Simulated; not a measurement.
# Cu2Cr4S8, PBE: a self-consistent calculation at fixed positions

Program: an electronic-structure code (development build), plane waves with its own PAW datasets. The cell matches entry 9012047 of the Crystallography Open Database, at 1.025 times its volume per atom.

## Input

Lengths are in Å, energies in eV and positions fractional. Keys for the starting density, mixing and convergence are left out.

```yaml
crystal:
  lattice:
    - [0.0, 4.948171, 4.948171]
    - [4.948171, 0.0, 4.948171]
    - [4.948171, 4.948171, 0.0]
  atoms:
    - { symbol: Cu, position: [0.0, 0.0, 0.0] }
    - { symbol: Cu, position: [0.25, 0.25, 0.25] }
    - { symbol: Cr, position: [0.625, 0.625, 0.625] }
    - { symbol: Cr, position: [0.125, 0.625, 0.625] }
    - { symbol: Cr, position: [0.625, 0.625, 0.125] }
    - { symbol: Cr, position: [0.625, 0.125, 0.625] }
    - { symbol: S, position: [0.3841, 0.3841, 0.3841] }
    - { symbol: S, position: [0.4023, 0.8659, 0.8659] }
    - { symbol: S, position: [0.3841, 0.3841, 0.8477] }
    - { symbol: S, position: [0.8659, 0.4023, 0.8659] }
    - { symbol: S, position: [0.8477, 0.3841, 0.3841] }
    - { symbol: S, position: [0.8659, 0.8659, 0.8659] }
    - { symbol: S, position: [0.3841, 0.8477, 0.3841] }
    - { symbol: S, position: [0.8659, 0.8659, 0.4023] }
kpoints:
  mp_grid: { grid: [3, 3, 3], shift: [0.0, 0.0, 0.0] }
magnetization:
  spin_polarized: false
scf:
  occupations: { method: fermi_dirac }
  lower_state_search: "off"
hamiltonian:
  pseudopotentials: { kind: paw }
  xc: pbe
basis:
  ecutwfc: 420
```

## Result

- Free energy: -33983.3318 eV per cell, -2427.3808 eV per atom (its zero depends on the PAW datasets)
- Energy extrapolated to zero smearing: -33982.9241 eV per cell
- Valence electrons: 142
- k-points at the start of the run: 4
- Spin: not polarised

Electrons near each atom are the smooth valence density's integral over a sphere (radii in Å: Cu 1.40, Cr 1.40, S 1.32). The spheres may overlap, only waves up to 11 Å⁻¹ are summed, and the values aren't ionic charges.

| Atom | Electrons |
|---|---|
| Cu 1 | 18.75 |
| Cu 2 | 18.75 |
| Cr 3 | 13.54 |
| Cr 4 | 13.54 |
| Cr 5 | 13.54 |
| Cr 6 | 13.54 |
| S 7 | 5.43 |
| S 8 | 5.43 |
| S 9 | 5.43 |
| S 10 | 5.43 |
| S 11 | 5.43 |
| S 12 | 5.43 |
| S 13 | 5.43 |
| S 14 | 5.43 |

Long-wave Fourier components of the smooth valence density, as its integral over the cell times exp(-iG·r), in electrons:

| h k l | d, Å | Re | Im |
|---|---|---|---|
| 0 0 1 | 5.714 | -2.21 | 2.21 |
| 0 1 0 | 5.714 | -2.21 | 2.21 |
| 1 0 0 | 5.714 | -2.21 | 2.21 |
| 1 1 1 | 5.714 | -2.21 | -2.21 |
| 1 2 1 | 3.499 | 31.1 | 0.00 |
| 2 1 1 | 3.499 | 31.1 | 0.00 |
| 0 1 -1 | 3.499 | 31.1 | 0.00 |
| 1 0 -1 | 3.499 | 31.1 | 0.00 |
| 1 1 2 | 3.499 | 31.1 | 0.00 |
| 1 -1 0 | 3.499 | 31.1 | 0.00 |
| 0 1 2 | 2.984 | 27.2 | 27.2 |
| 0 2 1 | 2.984 | 27.2 | 27.2 |
| 1 0 2 | 2.984 | 27.2 | 27.2 |
| 1 1 -1 | 2.984 | 27.2 | -27.2 |

This state isn't known to be the ground state.
